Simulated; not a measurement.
# IrHo, PBE: a self-consistent calculation at fixed positions

Program: an electronic-structure code (development build), plane waves with its own PAW datasets. The cell matches entry 2310186 of the Crystallography Open Database, at 0.981 times its volume per atom.

## Input

Lengths are in Å, energies in eV and positions fractional. Keys for the starting density, mixing and convergence are left out.

```yaml
crystal:
  lattice:
    - [3.36104469, 0.0, 0.0]
    - [0.0, 3.36104469, 0.0]
    - [0.0, 0.0, 3.36104469]
  atoms:
    - { symbol: Ir, position: [0.5, 0.5, 0.5] }
    - { symbol: Ho, position: [0.0, 0.0, 0.0] }
kpoints:
  mp_grid: { grid: [5, 5, 5], shift: [0.0, 0.0, 0.0] }
magnetization:
  spin_polarized: true
scf:
  occupations: { method: fermi_dirac }
hamiltonian:
  pseudopotentials: { kind: paw }
  xc: pbe
basis:
  ecutwfc: 420
```

## Result

- Free energy: -23256.0137 eV per cell, -11628.0069 eV per atom (its zero depends on the PAW datasets)
- Energy extrapolated to zero smearing: -23255.9893 eV per cell
- Valence electrons: 38
- k-points at the start of the run: 63 (the crystal's symmetry wasn't imposed)
- Spin: collinear
- Total spin moment of the cell: about 4.0 μB

Electrons near each atom are the smooth valence density's integral over a sphere (radii in Å: Ir 1.40, Ho 1.40). The spheres may overlap, only waves up to 11 Å⁻¹ are summed, and the values aren't ionic charges. The spin moments are the program's own, from other spheres that don't overlap.

| Atom | Electrons | Spin moment, μB |
|---|---|---|
| Ir 1 | 15.98 | 0.10 |
| Ho 2 | 19.07 | 3.84 |

Long-wave Fourier components of the smooth valence density, as its integral over the cell times exp(-iG·r), in electrons:

| h k l | d, Å | Re | Im |
|---|---|---|---|
| 0 0 1 | 3.361 | 3.43 | 0.00 |
| 0 1 0 | 3.361 | 3.43 | 0.00 |
| 1 0 0 | 3.361 | 3.43 | 0.00 |
| 0 1 1 | 2.377 | 18.7 | 0.00 |
| 0 1 -1 | 2.377 | 18.6 | 0.00 |
| 1 0 1 | 2.377 | 18.7 | 0.00 |
| 1 0 -1 | 2.377 | 18.6 | 0.00 |
| 1 1 0 | 2.377 | 18.7 | 0.00 |
| 1 -1 0 | 2.377 | 18.6 | 0.00 |
| 1 1 1 | 1.940 | 3.66 | 0.00 |
| 1 1 -1 | 1.940 | 3.65 | 0.00 |
| 1 -1 1 | 1.940 | 3.65 | 0.00 |
| 1 -1 -1 | 1.940 | 3.65 | 0.00 |
| 0 0 2 | 1.681 | 11.1 | 0.00 |

This state isn't known to be the ground state. An open f shell has many self-consistent states, and a run often ends in a higher one.
